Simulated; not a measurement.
# O5TeMg, BLYP: a self-consistent calculation at fixed positions

Program: an electronic-structure code (development build), plane waves with its own PAW datasets. The system is an isolated atom, molecule or cluster in a periodic box.

## Input

Lengths are in Å, energies in eV and positions fractional. Keys for the starting density, mixing and convergence are left out.

```yaml
crystal:
  lattice:
    - [15.548769, 0.0, 0.0]
    - [0.0, 15.548769, 0.0]
    - [0.0, 0.0, 15.548769]
  atoms:
    - { symbol: O, position: [0.379275501, 0.379275501, 0.5] }
    - { symbol: O, position: [0.620724499, 0.379275501, 0.5] }
    - { symbol: O, position: [0.5, 0.5, 0.5] }
    - { symbol: O, position: [0.5, 0.379275501, 0.379275501] }
    - { symbol: O, position: [0.5, 0.379275501, 0.620724499] }
    - { symbol: Te, position: [0.5, 0.379275501, 0.5] }
    - { symbol: Mg, position: [0.5, 0.631626042, 0.5] }
kpoints:
  mp_grid: { grid: [1, 1, 1], shift: [0.0, 0.0, 0.0] }
magnetization:
  spin_polarized: false
scf:
  occupations: { method: cold, width: 0.0739 }
  lower_state_search: "off"
hamiltonian:
  pseudopotentials: { kind: paw }
  xc: blyp
total_charge: -1
basis:
  ecutwfc: 420
```

## Result

- Free energy: -11761.1875 eV per cell, -1680.1696 eV per atom (its zero depends on the PAW datasets)
- Energy extrapolated to zero smearing: -11761.1801 eV per cell
- Valence electrons: 57
- k-points at the start of the run: 1
- Spin: not polarised

Electrons near each atom are the smooth valence density's integral over a sphere (radii in Å: O 0.95, Te 1.40, Mg 1.40). The spheres may overlap, only waves up to 11 Å⁻¹ are summed, and the values aren't ionic charges.

| Atom | Electrons |
|---|---|
| O 1 | 5.52 |
| O 2 | 5.52 |
| O 3 | 5.70 |
| O 4 | 5.52 |
| O 5 | 5.52 |
| Te 6 | 15.41 |
| Mg 7 | 8.75 |

Long-wave Fourier components of the smooth valence density, as its integral over the cell times exp(-iG·r), in electrons:

| h k l | d, Å | Re | Im |
|---|---|---|---|
| 0 0 1 | 15.549 | -52.5 | 0.00 |
| 0 1 0 | 15.549 | -41.8 | -20.6 |
| 1 0 0 | 15.549 | -52.5 | 0.00 |
| 0 1 1 | 10.995 | 38.6 | 17.8 |
| 0 1 -1 | 10.995 | 38.6 | 17.8 |
| 1 0 1 | 10.995 | 48.1 | 0.00 |
| 1 0 -1 | 10.995 | 48.1 | 0.00 |
| 1 1 0 | 10.995 | 38.6 | 17.8 |
| 1 -1 0 | 10.995 | 38.6 | -17.8 |
| 1 1 1 | 8.977 | -35.5 | -15.2 |
| 1 1 -1 | 8.977 | -35.5 | -15.2 |
| 1 -1 1 | 8.977 | -35.5 | 15.2 |
| 1 -1 -1 | 8.977 | -35.5 | 15.2 |
| 0 0 2 | 7.774 | 41.6 | 0.00 |

This state isn't known to be the ground state.
